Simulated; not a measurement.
# RbF7MoNa, a composed functional: a self-consistent calculation at fixed positions

Program: an electronic-structure code (development build), plane waves with its own PAW datasets. The cell is a crystal's, with a point defect. It was generated, and needn't be a real material.

## Input

Lengths are in Å, energies in eV and positions fractional. Keys for the starting density, mixing and convergence are left out.

```yaml
crystal:
  lattice:
    - [-0.000133, 3.935197, 3.935022]
    - [3.93522, -7.8e-05, 3.934967]
    - [3.934192, 3.934113, 0.00095]
  atoms:
    - { symbol: Rb, position: [0.240736, 0.233713, 0.268549] }
    - { symbol: F, position: [0.758123, 0.742472, 0.743757] }
    - { symbol: Mo, position: [0.996402, 0.011829, 0.995503] }
    - { symbol: Na, position: [0.500994, 0.489333, 0.500476] }
    - { symbol: F, position: [0.766401, 0.236044, 0.227799] }
    - { symbol: F, position: [0.233096, 0.761409, 0.228857] }
    - { symbol: F, position: [0.239615, 0.765105, 0.7548] }
    - { symbol: F, position: [0.759297, 0.226455, 0.759179] }
    - { symbol: F, position: [0.244083, 0.222432, 0.767446] }
    - { symbol: F, position: [0.782336, 0.757971, 0.23071] }
kpoints:
  mp_grid: { grid: [4, 4, 4], shift: [0.0, 0.0, 0.0] }
magnetization:
  spin_polarized: false
scf:
  occupations: { method: fermi_dirac, width: 0.113 }
  lower_state_search: "off"
hamiltonian:
  pseudopotentials: { kind: paw }
  xc: { exchange: r2scan, correlation: pbe }
total_charge: -1
basis:
  ecutwfc: 500
```

## Result

- Free energy: -15398.9156 eV per cell, -1539.8916 eV per atom (its zero depends on the PAW datasets)
- Energy extrapolated to zero smearing: -15398.7182 eV per cell
- Valence electrons: 82
- k-points at the start of the run: 36
- Spin: not polarised

Electrons near each atom are the smooth valence density's integral over a sphere (radii in Å: Rb 1.40, F 0.96, Mo 1.40, Na 1.40). The spheres may overlap, only waves up to 11 Å⁻¹ are summed, and the values aren't ionic charges.

| Atom | Electrons |
|---|---|
| Rb 1 | 7.58 |
| F 2 | 6.73 |
| Mo 3 | 14.53 |
| Na 4 | 8.97 |
| F 5 | 6.90 |
| F 6 | 6.87 |
| F 7 | 6.85 |
| F 8 | 6.87 |
| F 9 | 6.90 |
| F 10 | 6.87 |

Long-wave Fourier components of the smooth valence density, as its integral over the cell times exp(-iG·r), in electrons:

| h k l | d, Å | Re | Im |
|---|---|---|---|
| 1 0 0 | 4.544 | 6.94 | 0.70 |
| 0 1 0 | 4.544 | 6.88 | -0.47 |
| 1 1 1 | 4.544 | 6.08 | -1.09 |
| 0 0 1 | 4.542 | 5.37 | 1.07 |
| 0 1 1 | 3.935 | 17.2 | 0.70 |
| 1 0 1 | 3.935 | 17.2 | -0.45 |
| 1 1 0 | 3.934 | 17.5 | -0.16 |
| 1 -1 0 | 2.783 | 12.3 | -1.71 |
| 2 1 1 | 2.783 | 12.6 | 0.49 |
| 1 2 1 | 2.783 | 12.3 | 1.79 |
| 1 0 -1 | 2.782 | 12.5 | 1.65 |
| 1 1 2 | 2.782 | 12.4 | -1.92 |
| 0 1 -1 | 2.782 | 12.4 | -0.60 |
| 0 2 1 | 2.373 | -0.07 | -3.22 |

This state isn't known to be the ground state.
